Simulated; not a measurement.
# Ba2CoO6W, PBE: a self-consistent calculation at fixed positions

Program: an electronic-structure code (development build), plane waves with its own PAW datasets. The cell is strained, with displaced atoms. It was generated, and needn't be a real material.

## Input

Lengths are in Å, energies in eV and positions fractional. Keys for the starting density, mixing and convergence are left out.

```yaml
crystal:
  lattice:
    - [-0.045576, 4.058698, 4.066089]
    - [4.021845, -0.050758, 4.071271]
    - [3.94466, 3.986695, 0.026427]
  atoms:
    - { symbol: Ba, position: [0.261447, 0.19266, 0.266193] }
    - { symbol: Ba, position: [0.767592, 0.717135, 0.76512] }
    - { symbol: Co, position: [0.970141, 0.009401, 0.021914] }
    - { symbol: O, position: [0.771349, 0.267781, 0.239973] }
    - { symbol: O, position: [0.195277, 0.763802, 0.285194] }
    - { symbol: O, position: [0.269379, 0.775634, 0.68008] }
    - { symbol: O, position: [0.734712, 0.249438, 0.728896] }
    - { symbol: O, position: [0.282215, 0.263634, 0.707101] }
    - { symbol: O, position: [0.68341, 0.753914, 0.260378] }
    - { symbol: W, position: [0.481408, 0.498278, 0.502258] }
kpoints:
  mp_grid: { grid: [4, 4, 4], shift: [0.5, 0.0, 0.0] }
magnetization:
  spin_polarized: false
scf:
  occupations: { method: fermi_dirac }
  lower_state_search: "off"
hamiltonian:
  pseudopotentials: { kind: paw }
  xc: pbe
basis:
  ecutwfc: 420
```

## Result

- Free energy: -30820.0938 eV per cell, -3082.0094 eV per atom (its zero depends on the PAW datasets)
- Energy extrapolated to zero smearing: -30820.0113 eV per cell
- Valence electrons: 87
- k-points at the start of the run: 32
- Spin: not polarised

Electrons near each atom are the smooth valence density's integral over a sphere (radii in Å: Ba 1.40, Co 1.39, O 0.95, W 1.40). The spheres may overlap, only waves up to 11 Å⁻¹ are summed, and the values aren't ionic charges.

| Atom | Electrons |
|---|---|
| Ba 1 | 7.51 |
| Ba 2 | 7.44 |
| Co 3 | 16.62 |
| O 4 | 5.73 |
| O 5 | 5.71 |
| O 6 | 5.78 |
| O 7 | 5.71 |
| O 8 | 5.83 |
| O 9 | 5.79 |
| W 10 | 13.87 |

Long-wave Fourier components of the smooth valence density, as its integral over the cell times exp(-iG·r), in electrons:

| h k l | d, Å | Re | Im |
|---|---|---|---|
| 0 1 0 | 4.712 | 5.82 | -0.73 |
| 1 0 0 | 4.704 | 2.65 | 1.48 |
| 1 1 1 | 4.633 | -1.25 | -1.75 |
| 0 0 1 | 4.593 | -1.25 | -2.56 |
| 1 1 0 | 4.055 | 23.2 | -0.45 |
| 1 0 1 | 4.047 | 22.7 | 5.25 |
| 0 1 1 | 4.005 | 22.8 | -6.30 |
| 1 -1 0 | 2.891 | 15.8 | 0.44 |
| 2 1 1 | 2.872 | 17.8 | -2.57 |
| 1 2 1 | 2.861 | 16.2 | 3.51 |
| 0 1 -1 | 2.857 | 15.5 | 1.55 |
| 1 0 -1 | 2.838 | 16.7 | 10.1 |
| 1 1 2 | 2.804 | 16.8 | -1.62 |
| 2 0 1 | 2.461 | 3.07 | 0.21 |

This state isn't known to be the ground state.
